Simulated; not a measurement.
# YbRu3B2, PBE: a self-consistent calculation at fixed positions

Program: an electronic-structure code (development build), plane waves with its own PAW datasets. The cell is a known structure type with other elements put in, at an estimated volume. It was generated, and needn't be a real material.

## Input

Lengths are in Å, energies in eV and positions fractional. Keys for the starting density, mixing and convergence are left out.

```yaml
crystal:
  lattice:
    - [5.356263, 0.0, 0.0]
    - [-2.678131, 4.63866, 0.0]
    - [0.0, 0.0, 2.934004]
  atoms:
    - { symbol: Yb, position: [0.0, 0.0, 0.0], spin: 1, spin_axis: [0.44721, 0.0, 0.89443] }
    - { symbol: Ru, position: [0.5, 0.0, 0.5], spin: 2, spin_axis: [0.44721, 0.0, -0.89443] }
    - { symbol: Ru, position: [0.5, 0.5, 0.5], spin: 2, spin_axis: [0.44721, 0.0, 0.89443] }
    - { symbol: Ru, position: [0.0, 0.5, 0.5], spin: 2, spin_axis: [0.44721, 0.0, -0.89443] }
    - { symbol: B, position: [0.3333, 0.6667, 0.0] }
    - { symbol: B, position: [0.6666, 0.3333, 0.0] }
kpoints:
  mp_grid: { grid: [4, 4, 6], shift: [0.0, 0.0, 0.0] }
magnetization:
  noncollinear: true
  spin_orbit: false
scf:
  occupations: { method: methfessel_paxton, width: 0.0227 }
hamiltonian:
  pseudopotentials: { kind: paw }
  xc: pbe
basis:
  ecutwfc: 420
```

## Result

- Free energy: -31744.6728 eV per cell, -5290.7788 eV per atom (its zero depends on the PAW datasets)
- Energy extrapolated to zero smearing: -31744.6728 eV per cell
- Valence electrons: 78
- k-points at the start of the run: 40
- Spin: spinor wavefunctions
- Total spin moment of the cell: about (0.2, 0.0, 0.1) μB

Electrons near each atom are the smooth valence density's integral over a sphere (radii in Å: Yb 1.40, Ru 1.40, B 1.15). The spheres may overlap, only waves up to 11 Å⁻¹ are summed, and the values aren't ionic charges. The spin moments are the program's own, under a smooth weight round each atom that overlaps its neighbours', so an atom can show some of a neighbour's spin and they needn't add up to the total.

| Atom | Electrons | Spin moment (x, y, z), μB |
|---|---|---|
| Yb 1 | 22.24 | 0.11, 0.00, 0.06 |
| Ru 2 | 15.75 | 0.02, 0.00, 0.01 |
| Ru 3 | 15.75 | 0.02, 0.00, 0.01 |
| Ru 4 | 15.75 | 0.02, 0.00, 0.01 |
| B 5 | 3.41 | 0.00, 0.00, 0.00 |
| B 6 | 3.41 | 0.00, 0.00, 0.00 |

Long-wave Fourier components of the smooth valence density, as its integral over the cell times exp(-iG·r), in electrons:

| h k l | d, Å | Re | Im |
|---|---|---|---|
| 1 0 0 | 4.639 | 5.06 | 0.00 |
| 0 1 0 | 4.639 | 5.06 | 0.00 |
| 1 -1 0 | 4.639 | 5.06 | 0.00 |
| 0 0 1 | 2.934 | -9.45 | 0.00 |
| 1 1 0 | 2.678 | 8.76 | 0.00 |
| 2 -1 0 | 2.678 | 8.76 | 0.00 |
| 1 -2 0 | 2.678 | 8.76 | 0.00 |
| 1 0 1 | 2.480 | 21.3 | 0.00 |
| 1 0 -1 | 2.480 | 21.3 | 0.00 |
| 0 1 1 | 2.480 | 21.3 | 0.00 |
| 0 1 -1 | 2.480 | 21.3 | 0.00 |
| 1 -1 1 | 2.480 | 21.3 | 0.00 |
| 1 -1 -1 | 2.480 | 21.3 | 0.00 |
| 2 0 0 | 2.319 | 34.4 | 0.00 |

This state isn't known to be the ground state.
